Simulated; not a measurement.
# Pt2Cu6, a composed functional: a self-consistent calculation at fixed positions

Program: an electronic-structure code (development build), plane waves with its own PAW datasets. The cell is strained, with displaced atoms. It was generated, and needn't be a real material.

## Input

Lengths are in Å, energies in eV and positions fractional. Keys for the starting density, mixing and convergence are left out.

```yaml
crystal:
  lattice:
    - [3.688521, -0.011514, -3.540237]
    - [-0.011849, 3.560787, -0.000335]
    - [3.9114, -0.012184, 3.763117]
  atoms:
    - { symbol: Pt, position: [0.986448, 0.044128, 0.982783] }
    - { symbol: Pt, position: [0.530142, 0.017026, 0.503545] }
    - { symbol: Cu, position: [0.275771, 0.544119, 0.743041] }
    - { symbol: Cu, position: [0.792688, 0.517905, 0.310801] }
    - { symbol: Cu, position: [0.003299, 0.00796, 0.506615] }
    - { symbol: Cu, position: [0.499724, 0.980228, 0.017982] }
    - { symbol: Cu, position: [0.27464, 0.504751, 0.267156] }
    - { symbol: Cu, position: [0.758178, 0.560895, 0.748501] }
kpoints:
  mp_grid: { grid: [4, 5, 4], shift: [0.0, 0.5, 0.0] }
magnetization:
  spin_polarized: false
scf:
  occupations: { method: methfessel_paxton, width: 0.0126 }
  lower_state_search: "off"
hamiltonian:
  pseudopotentials: { kind: paw }
  xc: { exchange: r2scan, correlation: pbesol }
basis:
  ecutwfc: 500
```

## Result

- Free energy: -64916.7895 eV per cell, -8114.5987 eV per atom (its zero depends on the PAW datasets)
- Energy extrapolated to zero smearing: -64916.7895 eV per cell
- Valence electrons: 150
- k-points at the start of the run: 42
- Spin: not polarised

Electrons near each atom are the smooth valence density's integral over a sphere (radii in Å: Pt 1.40, Cu 1.40). The spheres may overlap, only waves up to 11 Å⁻¹ are summed, and the values aren't ionic charges.

| Atom | Electrons |
|---|---|
| Pt 1 | 17.17 |
| Pt 2 | 17.40 |
| Cu 3 | 18.90 |
| Cu 4 | 19.03 |
| Cu 5 | 19.03 |
| Cu 6 | 18.77 |
| Cu 7 | 18.81 |
| Cu 8 | 19.12 |

Long-wave Fourier components of the smooth valence density, as its integral over the cell times exp(-iG·r), in electrons:

| h k l | d, Å | Re | Im |
|---|---|---|---|
| 0 0 1 | 5.423 | -9.43 | 2.09 |
| 1 0 0 | 5.109 | 0.24 | 3.51 |
| 1 0 1 | 3.795 | -9.02 | -4.22 |
| 1 0 -1 | 3.647 | -5.73 | -4.82 |
| 0 1 0 | 3.561 | -5.07 | 8.75 |
| 0 1 -1 | 2.983 | 14.0 | -0.90 |
| 0 1 1 | 2.970 | 0.23 | 0.58 |
| 1 -1 0 | 2.927 | 2.03 | 7.62 |
| 1 1 0 | 2.915 | -2.31 | -1.01 |
| 0 0 2 | 2.712 | -4.50 | 8.55 |
| 1 -1 1 | 2.605 | -8.18 | 12.9 |
| 1 1 1 | 2.588 | -5.85 | 2.74 |
| 2 0 0 | 2.554 | -6.04 | 14.3 |
| 1 -1 -1 | 2.548 | -8.52 | 0.87 |

This state isn't known to be the ground state.
